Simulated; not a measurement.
# Ni2Y2In3Sb, a composed functional: a self-consistent calculation at fixed positions

Program: an electronic-structure code (development build), plane waves with its own PAW datasets. The cell is a crystal's, with a point defect. It was generated, and needn't be a real material.

## Input

Lengths are in Å, energies in eV and positions fractional. Keys for the starting density, mixing and convergence are left out.

```yaml
crystal:
  lattice:
    - [4.452063, 0.013791, 0.053957]
    - [2.209381, -5.182869, 0.054167]
    - [-0.091279, 0.038096, -7.520638]
  atoms:
    - { symbol: Ni, position: [0.850921, 0.385026, 0.733277] }
    - { symbol: Ni, position: [0.194677, 0.620293, 0.275363] }
    - { symbol: "Y", position: [0.049414, 0.840635, 0.769047] }
    - { symbol: "Y", position: [0.998011, 0.136541, 0.279119] }
    - { symbol: In, position: [0.378013, 0.258944, 0.938347] }
    - { symbol: In, position: [0.661372, 0.698951, 0.451351] }
    - { symbol: In, position: [0.686883, 0.695491, 0.036012] }
    - { symbol: Sb, position: [0.352857, 0.258015, 0.523694] }
kpoints:
  mp_grid: { grid: [5, 4, 3], shift: [0.0, 0.0, 0.0] }
magnetization:
  spin_polarized: false
scf:
  occupations: { method: tetrahedron }
  lower_state_search: "off"
hamiltonian:
  pseudopotentials: { kind: paw }
  xc:
    exchange: { pbe: { weight: 1.0, kappa: 0.963, mu: 0.2239 } }
    correlation: { pbe: { weight: 1.0, beta: 0.0666 } }
basis:
  ecutwfc: 420
```

## Result

- Free energy: -42700.0720 eV per cell, -5337.5090 eV per atom (its zero depends on the PAW datasets)
- Valence electrons: 112
- k-points at the start of the run: 31
- Spin: not polarised

Electrons near each atom are the smooth valence density's integral over a sphere (radii in Å: Ni 1.38, Y 1.40, In 1.40, Sb 1.40). The spheres may overlap, only waves up to 11 Å⁻¹ are summed, and the values aren't ionic charges.

| Atom | Electrons |
|---|---|
| Ni 1 | 17.58 |
| Ni 2 | 17.59 |
| Y 3 | 8.84 |
| Y 4 | 8.99 |
| In 5 | 11.53 |
| In 6 | 11.65 |
| In 7 | 11.53 |
| Sb 8 | 13.30 |

Long-wave Fourier components of the smooth valence density, as its integral over the cell times exp(-iG·r), in electrons:

| h k l | d, Å | Re | Im |
|---|---|---|---|
| 0 0 1 | 7.519 | -7.42 | 0.47 |
| 0 1 0 | 5.189 | -22.4 | -1.61 |
| 0 1 -1 | 4.292 | -17.1 | 3.25 |
| 0 1 1 | 4.250 | 21.9 | 3.50 |
| 1 0 0 | 4.100 | 6.05 | -2.72 |
| 1 1 0 | 4.081 | -10.1 | -1.45 |
| 0 0 2 | 3.759 | -9.49 | 10.0 |
| 1 0 -1 | 3.628 | 15.3 | 1.66 |
| 1 1 -1 | 3.627 | -12.3 | 5.15 |
| 1 0 1 | 3.572 | -16.9 | 6.27 |
| 1 1 1 | 3.548 | 12.9 | -2.90 |
| 0 1 -2 | 3.060 | 11.3 | -2.84 |
| 0 1 2 | 3.030 | 5.88 | -1.74 |
| 1 1 -2 | 2.802 | -23.5 | 0.26 |

This state isn't known to be the ground state.
